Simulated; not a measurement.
# I2O2La2Ni, PBE +U with spin-orbit coupling: a self-consistent calculation at fixed positions

Program: an electronic-structure code (development build), plane waves with its own PAW datasets. The cell is a crystal's, with a point defect. It was generated, and needn't be a real material.

## Input

Lengths are in Å, energies in eV and positions fractional. Keys for the starting density, mixing and convergence are left out.

```yaml
crystal:
  lattice:
    - [4.445513, 0.036852, 0.026709]
    - [0.036852, 4.561436, -0.046646]
    - [0.044623, -0.077933, 7.549127]
  atoms:
    - { symbol: I, position: [0.936717, 0.461299, 0.6244] }
    - { symbol: I, position: [0.429962, 0.011891, 0.348285] }
    - { symbol: O, position: [0.004431, 0.013496, 0.999103] }
    - { symbol: O, position: [0.49887, 0.50589, 0.028189] }
    - { symbol: La, position: [0.042038, 0.543622, 0.196404] }
    - { symbol: La, position: [0.506215, 0.966973, 0.835919] }
    - { symbol: Ni, position: [0.502708, 0.461322, 0.499357], spin: 2, spin_axis: [0.00591, -0.01032, 0.99993] }
kpoints:
  mp_grid: { grid: [4, 4, 3], shift: [0.5, 0.0, 0.0] }
magnetization:
  noncollinear: true
  spin_orbit: true
scf:
  occupations: { method: fermi_dirac, width: 0.0185 }
hamiltonian:
  pseudopotentials: { kind: paw_fr }
  xc: pbe
  hubbard:
    projectors: all-electron-ortho-atomic
    sites: [{ species: Ni, l: d, u_eff: 5.76 }]
basis:
  ecutwfc: 420
```

## Result

- Free energy: -34522.5497 eV per cell, -4931.7928 eV per atom (its zero depends on the PAW datasets)
- Energy extrapolated to zero smearing: -34522.5497 eV per cell
- Valence electrons: 86
- k-points at the start of the run: 48
- Spin: spinor wavefunctions, with every site's spin moment under 0.01 μB

Electrons near each atom are the smooth valence density's integral over a sphere (radii in Å: I 1.40, O 0.95, La 1.40, Ni 1.38). The spheres may overlap, only waves up to 11 Å⁻¹ are summed, and the values aren't ionic charges.

| Atom | Electrons |
|---|---|
| I 1 | 15.41 |
| I 2 | 15.30 |
| O 3 | 5.55 |
| O 4 | 5.56 |
| La 5 | 8.18 |
| La 6 | 8.08 |
| Ni 7 | 18.27 |

Eigenvalues of the Hubbard occupation matrices (spin and orbital together):

- Ni 7 3d: 0.90 0.90 0.93 0.93 0.94 0.94 0.95 0.95 0.96 0.96

Long-wave Fourier components of the smooth valence density, as its integral over the cell times exp(-iG·r), in electrons:

| h k l | d, Å | Re | Im |
|---|---|---|---|
| 0 0 1 | 7.548 | -17.8 | -3.59 |
| 0 1 0 | 4.560 | -15.0 | -5.05 |
| 1 0 0 | 4.445 | -15.8 | -1.89 |
| 0 1 -1 | 3.939 | 15.5 | 14.4 |
| 0 1 1 | 3.868 | 19.1 | -0.13 |
| 1 0 1 | 3.851 | 3.43 | 6.68 |
| 1 0 -1 | 3.810 | 21.7 | -9.01 |
| 0 0 2 | 3.774 | 14.3 | -0.84 |
| 1 1 0 | 3.210 | -3.43 | -6.19 |
| 1 -1 0 | 3.157 | -5.16 | -8.99 |
| 1 1 -1 | 2.960 | -0.13 | 1.94 |
| 1 1 1 | 2.947 | 7.35 | 3.95 |
| 0 1 -2 | 2.937 | -13.5 | -30.7 |
| 1 -1 1 | 2.937 | 0.79 | 8.19 |

This state isn't known to be the ground state.
